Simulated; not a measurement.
# O8Mo2Hg2, a composed functional: a self-consistent calculation at fixed positions

Program: an electronic-structure code (development build), plane waves with its own PAW datasets. The cell is a slab in vacuum. It was generated, and needn't be a real material.

## Input

Lengths are in Å, energies in eV and positions fractional. Keys for the starting density, mixing and convergence are left out.

```yaml
crystal:
  lattice:
    - [5.230538, 0.0, 0.0]
    - [0.013942, 6.192134, 0.0]
    - [0.0, 0.0, 17.705947]
  atoms:
    - { symbol: O, position: [0.005973, 0.143322, 0.030964] }
    - { symbol: O, position: [0.825391, 0.605336, 0.211608] }
    - { symbol: O, position: [0.333024, 0.437681, 0.215391] }
    - { symbol: O, position: [0.505231, 0.955787, 0.026581] }
    - { symbol: O, position: [0.584858, 0.406904, 0.043982] }
    - { symbol: O, position: [0.262073, 0.892401, 0.200333] }
    - { symbol: O, position: [0.747958, 0.155537, 0.206885] }
    - { symbol: O, position: [0.091891, 0.678404, 0.040006] }
    - { symbol: Mo, position: [0.145768, 0.724306, 0.269984] }
    - { symbol: Mo, position: [0.639782, 0.32945, 0.270974] }
    - { symbol: Hg, position: [0.187576, 0.281128, 0.124931] }
    - { symbol: Hg, position: [0.649518, 0.780722, 0.117916] }
kpoints:
  mp_grid: { grid: [4, 3, 1], shift: [0.0, 0.5, 0.0] }
magnetization:
  spin_polarized: false
scf:
  occupations: { method: methfessel_paxton, width: 0.0234 }
  lower_state_search: "off"
hamiltonian:
  pseudopotentials: { kind: paw }
  xc: { exchange: { pbe: 0.16, slater: 0.84 }, correlation: pbe }
basis:
  ecutwfc: 420
```

## Result

- Free energy: -40994.3678 eV per cell, -3416.1973 eV per atom (its zero depends on the PAW datasets)
- Energy extrapolated to zero smearing: -40994.3681 eV per cell
- Valence electrons: 116
- k-points at the start of the run: 7
- Spin: not polarised

Electrons near each atom are the smooth valence density's integral over a sphere (radii in Å: O 0.95, Mo 1.40, Hg 1.40). The spheres may overlap, only waves up to 11 Å⁻¹ are summed, and the values aren't ionic charges.

| Atom | Electrons |
|---|---|
| O 1 | 5.17 |
| O 2 | 5.48 |
| O 3 | 5.58 |
| O 4 | 5.17 |
| O 5 | 5.09 |
| O 6 | 5.58 |
| O 7 | 5.66 |
| O 8 | 5.07 |
| Mo 9 | 12.90 |
| Mo 10 | 13.23 |
| Hg 11 | 18.55 |
| Hg 12 | 18.44 |

Long-wave Fourier components of the smooth valence density, as its integral over the cell times exp(-iG·r), in electrons:

| h k l | d, Å | Re | Im |
|---|---|---|---|
| 0 0 1 | 17.706 | 54.5 | -82.3 |
| 0 0 2 | 8.853 | -22.1 | -52.4 |
| 0 1 0 | 6.192 | -7.92 | 0.57 |
| 0 0 3 | 5.902 | -12.5 | -2.33 |
| 0 1 1 | 5.845 | 3.46 | 9.69 |
| 0 1 -1 | 5.845 | 2.12 | -10.2 |
| 1 0 0 | 5.231 | -4.62 | -2.30 |
| 0 1 2 | 5.074 | 11.3 | -1.61 |
| 0 1 -2 | 5.074 | 11.7 | 0.51 |
| 1 0 1 | 5.016 | -4.73 | 1.83 |
| 1 0 -1 | 5.016 | -1.01 | -4.38 |
| 1 0 2 | 4.503 | -2.04 | 4.18 |
| 1 0 -2 | 4.503 | 2.00 | -2.45 |
| 0 0 4 | 4.426 | 9.91 | -10.5 |

This state isn't known to be the ground state.
